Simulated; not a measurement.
# Sn2Co2S8Cu4, PBE: a self-consistent calculation at fixed positions

Program: an electronic-structure code (development build), plane waves with its own PAW datasets. The cell is a slab in vacuum. It was generated, and needn't be a real material.

## Input

Lengths are in Å, energies in eV and positions fractional. Keys for the starting density, mixing and convergence are left out.

```yaml
crystal:
  lattice:
    - [6.623033, 0.0, 0.0]
    - [1.863319, 5.053706, 0.0]
    - [0.0, 0.0, 25.91901883]
  atoms:
    - { symbol: Sn, position: [0.315839, 0.306293, 0.4446583] }
    - { symbol: Sn, position: [0.687582, 0.096728, 0.63112269] }
    - { symbol: Co, position: [0.079713, 0.947196, 0.35062032] }
    - { symbol: Co, position: [0.46807, 0.719482, 0.52579673] }
    - { symbol: S, position: [0.961316, 0.211139, 0.41701103] }
    - { symbol: S, position: [0.347779, 0.002678, 0.60447537] }
    - { symbol: S, position: [0.367929, 0.556273, 0.36896457] }
    - { symbol: S, position: [0.832201, 0.319443, 0.55578115] }
    - { symbol: S, position: [0.736101, 0.886751, 0.32794451] }
    - { symbol: S, position: [0.185604, 0.623061, 0.51205446] }
    - { symbol: S, position: [0.599621, 0.883599, 0.46510151] }
    - { symbol: S, position: [0.028148, 0.682924, 0.64215125] }
    - { symbol: Cu, position: [0.691066, 0.670566, 0.40309424] }
    - { symbol: Cu, position: [0.064414, 0.458158, 0.56931195] }
    - { symbol: Cu, position: [0.879659, 0.066655, 0.48137903] }
    - { symbol: Cu, position: [0.236693, 0.82142, 0.67205549] }
kpoints:
  mp_grid: { grid: [3, 4, 1], shift: [0.0, 0.0, 0.0] }
magnetization:
  spin_polarized: false
scf:
  occupations: { method: gaussian, width: 0.0628 }
  lower_state_search: "off"
hamiltonian:
  pseudopotentials: { kind: paw }
  xc: pbe
efield:
  axis: 3
  dipole_correction: true
basis:
  ecutwfc: 420
```

## Result

- Free energy: -56014.4046 eV per cell, -3500.9003 eV per atom (its zero depends on the PAW datasets)
- Energy extrapolated to zero smearing: -56014.3847 eV per cell
- Valence electrons: 186
- k-points at the start of the run: 7
- Spin: not polarised

Electrons near each atom are the smooth valence density's integral over a sphere (radii in Å: Sn 1.40, Co 1.39, S 1.32, Cu 1.40). The spheres may overlap, only waves up to 11 Å⁻¹ are summed, and the values aren't ionic charges.

| Atom | Electrons |
|---|---|
| Sn 1 | 12.31 |
| Sn 2 | 12.10 |
| Co 3 | 16.31 |
| Co 4 | 16.68 |
| S 5 | 5.60 |
| S 6 | 5.28 |
| S 7 | 5.22 |
| S 8 | 5.60 |
| S 9 | 5.06 |
| S 10 | 5.69 |
| S 11 | 5.81 |
| S 12 | 5.66 |
| Cu 13 | 18.86 |
| Cu 14 | 19.37 |
| Cu 15 | 18.86 |
| Cu 16 | 18.77 |

Long-wave Fourier components of the smooth valence density, as its integral over the cell times exp(-iG·r), in electrons:

| h k l | d, Å | Re | Im |
|---|---|---|---|
| 0 0 1 | 25.919 | -147 | 3.05 |
| 0 0 2 | 12.960 | 61.0 | -0.08 |
| 0 0 3 | 8.640 | 9.90 | -6.94 |
| 0 0 4 | 6.480 | -27.1 | 9.58 |
| 1 0 0 | 6.214 | 16.7 | -6.08 |
| 1 0 1 | 6.043 | 5.72 | -0.64 |
| 1 0 -1 | 6.043 | -28.0 | 0.27 |
| 1 0 2 | 5.603 | -20.0 | 9.12 |
| 1 0 -2 | 5.603 | 18.6 | 13.7 |
| 0 0 5 | 5.184 | 3.40 | -2.60 |
| 0 1 0 | 5.054 | 15.9 | 28.1 |
| 1 0 3 | 5.045 | 18.4 | -5.01 |
| 1 0 -3 | 5.045 | -0.78 | -21.6 |
| 0 1 1 | 4.960 | -6.73 | -17.7 |

This state isn't known to be the ground state.
